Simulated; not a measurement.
# N2SbTh2, B3LYP: a self-consistent calculation at fixed positions

Program: an electronic-structure code (development build), plane waves with its own PAW datasets. The cell is strained, with displaced atoms. It was generated, and needn't be a real material.

## Input

Lengths are in Å, energies in eV and positions fractional. Keys for the starting density, mixing and convergence are left out.

```yaml
crystal:
  lattice:
    - [-0.001992, 4.077057, -0.004315]
    - [3.968152, -0.001992, 0.021245]
    - [1.947479, 2.044763, -6.705103]
  atoms:
    - { symbol: "N", position: [0.217413, 0.779791, 0.506462] }
    - { symbol: "N", position: [0.755021, 0.28992, 0.503833] }
    - { symbol: Sb, position: [0.954232, 0.007809, 0.008566] }
    - { symbol: Th, position: [0.385491, 0.337936, 0.311469] }
    - { symbol: Th, position: [0.696405, 0.660921, 0.666206] }
kpoints:
  mp_grid: { grid: [3, 3, 2], shift: [0, 0, 0] }
magnetization:
  spin_polarized: false
scf:
  occupations: { method: fermi_dirac, width: 0.0323 }
hamiltonian:
  pseudopotentials: { kind: paw }
  xc: b3lyp
basis:
  ecutwfc: 420
```

## Result

The hybrid ran on the mesh above. Its free energy and density were then corrected to a 5×5×3 mesh, by adding the change that a BLYP run showed between the two meshes.

- Free energy: -33771.3648 eV per cell, -6754.2730 eV per atom (its zero depends on the PAW datasets)
- Valence electrons: 49
- k-points at the start of the run: 10
- Spin: not polarised

Electrons near each atom are the smooth valence density's integral over a sphere (radii in Å: N 1.02, Sb 1.40, Th 1.40). The spheres may overlap, only waves up to 11 Å⁻¹ are summed, and the values aren't ionic charges.

| Atom | Electrons |
|---|---|
| N 1 | 5.12 |
| N 2 | 5.13 |
| Sb 3 | 13.19 |
| Th 4 | 8.63 |
| Th 5 | 8.91 |

Long-wave Fourier components of the smooth valence density, as its integral over the cell times exp(-iG·r), in electrons:

| h k l | d, Å | Re | Im |
|---|---|---|---|
| 0 0 1 | 6.713 | -4.48 | -0.94 |
| 1 0 1 | 3.904 | 3.87 | 3.54 |
| 1 0 0 | 3.899 | 5.01 | 4.90 |
| 0 1 0 | 3.816 | 4.38 | -0.45 |
| 0 1 1 | 3.794 | 4.80 | -1.64 |
| 0 0 2 | 3.357 | 11.7 | -2.40 |
| 1 0 2 | 3.017 | 17.3 | 0.70 |
| 1 0 -1 | 3.011 | 14.8 | 0.43 |
| 0 1 -1 | 2.985 | 16.8 | -0.50 |
| 0 1 2 | 2.954 | 15.9 | -0.30 |
| 1 -1 0 | 2.845 | 8.15 | -1.08 |
| 1 1 1 | 2.842 | 8.41 | 1.42 |
| 1 -1 1 | 2.628 | 11.0 | 4.50 |
| 1 1 0 | 2.623 | 11.6 | 1.57 |

This state isn't known to be the ground state.
